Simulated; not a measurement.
# HgF2, r2SCAN: a self-consistent calculation at fixed positions

Program: an electronic-structure code (development build), plane waves with its own PAW datasets. The cell matches entry 1010580 of the Crystallography Open Database, at 1.018 times its volume per atom.

## Input

Lengths are in Å, energies in eV and positions fractional. Keys for the starting density, mixing and convergence are left out.

```yaml
crystal:
  lattice:
    - [0.0, 2.786252, 2.786252]
    - [2.786252, 0.0, 2.786252]
    - [2.786252, 2.786252, 0.0]
  atoms:
    - { symbol: Hg, position: [0.0, 0.0, 0.0] }
    - { symbol: F, position: [0.25, 0.25, 0.25] }
    - { symbol: F, position: [0.75, 0.75, 0.75] }
kpoints:
  mp_grid: { grid: [6, 6, 6], shift: [0.0, 0.0, 0.0] }
magnetization:
  spin_polarized: false
scf:
  occupations: { method: fermi_dirac }
  lower_state_search: "off"
hamiltonian:
  pseudopotentials: { kind: paw }
  xc: r2scan
basis:
  ecutwfc: 500
```

## Result

- Free energy: -15446.3716 eV per cell, -5148.7905 eV per atom (its zero depends on the PAW datasets)
- Energy extrapolated to zero smearing: -15446.3716 eV per cell
- Valence electrons: 34
- k-points at the start of the run: 16
- Spin: not polarised

Electrons near each atom are the smooth valence density's integral over a sphere (radii in Å: Hg 1.40, F 0.96). The spheres may overlap, only waves up to 11 Å⁻¹ are summed, and the values aren't ionic charges.

| Atom | Electrons |
|---|---|
| Hg 1 | 18.23 |
| F 2 | 6.68 |
| F 3 | 6.68 |

Long-wave Fourier components of the smooth valence density, as its integral over the cell times exp(-iG·r), in electrons:

| h k l | d, Å | Re | Im |
|---|---|---|---|
| 0 0 1 | 3.217 | 13.2 | 0.00 |
| 0 1 0 | 3.217 | 13.2 | 0.00 |
| 1 0 0 | 3.217 | 13.2 | 0.00 |
| 1 1 1 | 3.217 | 13.2 | 0.00 |
| 0 1 1 | 2.786 | 1.19 | 0.00 |
| 1 0 1 | 2.786 | 1.19 | 0.00 |
| 1 1 0 | 2.786 | 1.19 | 0.00 |
| 0 1 -1 | 1.970 | 15.6 | 0.00 |
| 1 0 -1 | 1.970 | 15.6 | 0.00 |
| 1 1 2 | 1.970 | 15.6 | 0.00 |
| 1 2 1 | 1.970 | 15.6 | 0.00 |
| 1 -1 0 | 1.970 | 15.6 | 0.00 |
| 2 1 1 | 1.970 | 15.6 | 0.00 |
| 0 1 2 | 1.680 | 5.76 | 0.00 |

This state isn't known to be the ground state.
